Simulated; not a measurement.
# Y2Se6Ag2Ba2, a composed functional: a self-consistent calculation at fixed positions

Program: an electronic-structure code (development build), plane waves with its own PAW datasets. The cell is strained, with displaced atoms. It was generated, and needn't be a real material.

## Input

Lengths are in Å, energies in eV and positions fractional. Keys for the starting density, mixing and convergence are left out.

```yaml
crystal:
  lattice:
    - [4.155256, 0.02553, -0.025012]
    - [2.035379, -6.98227, 0.016463]
    - [0.062757, 0.043922, -10.62781]
  atoms:
    - { symbol: "Y", position: [0.964647, 0.022432, 0.987042] }
    - { symbol: "Y", position: [0.003377, 0.011546, 0.488416] }
    - { symbol: Se, position: [0.638144, 0.694239, 0.960212] }
    - { symbol: Se, position: [0.302054, 0.251038, 0.457508] }
    - { symbol: Se, position: [0.357975, 0.269815, 0.037807] }
    - { symbol: Se, position: [0.633357, 0.720633, 0.531978] }
    - { symbol: Ag, position: [0.571489, 0.938623, 0.7452] }
    - { symbol: Ag, position: [0.513519, 0.041768, 0.223061] }
    - { symbol: Se, position: [0.052053, 0.841391, 0.246409] }
    - { symbol: Se, position: [0.926848, 0.163342, 0.747733] }
    - { symbol: Ba, position: [0.226295, 0.507233, 0.7341] }
    - { symbol: Ba, position: [0.720263, 0.494541, 0.257436] }
kpoints:
  mp_grid: { grid: [5, 3, 2], shift: [0.0, 0.0, 0.0] }
magnetization:
  spin_polarized: false
scf:
  occupations: { method: fermi_dirac }
  lower_state_search: "off"
hamiltonian:
  pseudopotentials: { kind: paw }
  xc:
    exchange: { pbe: { weight: 1.0, kappa: 0.597, mu: 0.2793 } }
    correlation: pbe
basis:
  ecutwfc: 420
```

## Result

- Free energy: -67981.9399 eV per cell, -5665.1617 eV per atom (its zero depends on the PAW datasets)
- Energy extrapolated to zero smearing: -67981.9397 eV per cell
- Valence electrons: 176
- k-points at the start of the run: 16
- Spin: not polarised

Electrons near each atom are the smooth valence density's integral over a sphere (radii in Å: Y 1.40, Se 1.40, Ag 1.40, Ba 1.40). The spheres may overlap, only waves up to 11 Å⁻¹ are summed, and the values aren't ionic charges.

| Atom | Electrons |
|---|---|
| Y 1 | 8.86 |
| Y 2 | 8.97 |
| Se 3 | 14.99 |
| Se 4 | 15.24 |
| Se 5 | 15.18 |
| Se 6 | 15.10 |
| Ag 7 | 18.12 |
| Ag 8 | 18.27 |
| Se 9 | 15.30 |
| Se 10 | 15.24 |
| Ba 11 | 7.35 |
| Ba 12 | 7.34 |

Long-wave Fourier components of the smooth valence density, as its integral over the cell times exp(-iG·r), in electrons:

| h k l | d, Å | Re | Im |
|---|---|---|---|
| 0 0 1 | 10.627 | 1.30 | -0.47 |
| 0 1 0 | 6.995 | 41.6 | -1.00 |
| 0 1 -1 | 5.865 | -0.39 | 0.22 |
| 0 1 1 | 5.821 | -0.68 | -3.86 |
| 0 0 2 | 5.314 | -6.99 | -3.66 |
| 0 1 -2 | 4.248 | -24.0 | 0.49 |
| 0 1 2 | 4.215 | -25.2 | -7.49 |
| 1 0 0 | 3.996 | -20.3 | 7.82 |
| 1 1 0 | 3.970 | -28.9 | -0.78 |
| 1 0 1 | 3.757 | -20.4 | 5.25 |
| 1 1 1 | 3.730 | 19.2 | 6.26 |
| 1 0 -1 | 3.724 | 9.38 | 2.40 |
| 1 1 -1 | 3.708 | -14.0 | 5.60 |
| 0 0 3 | 3.542 | -4.40 | -2.96 |

This state isn't known to be the ground state.
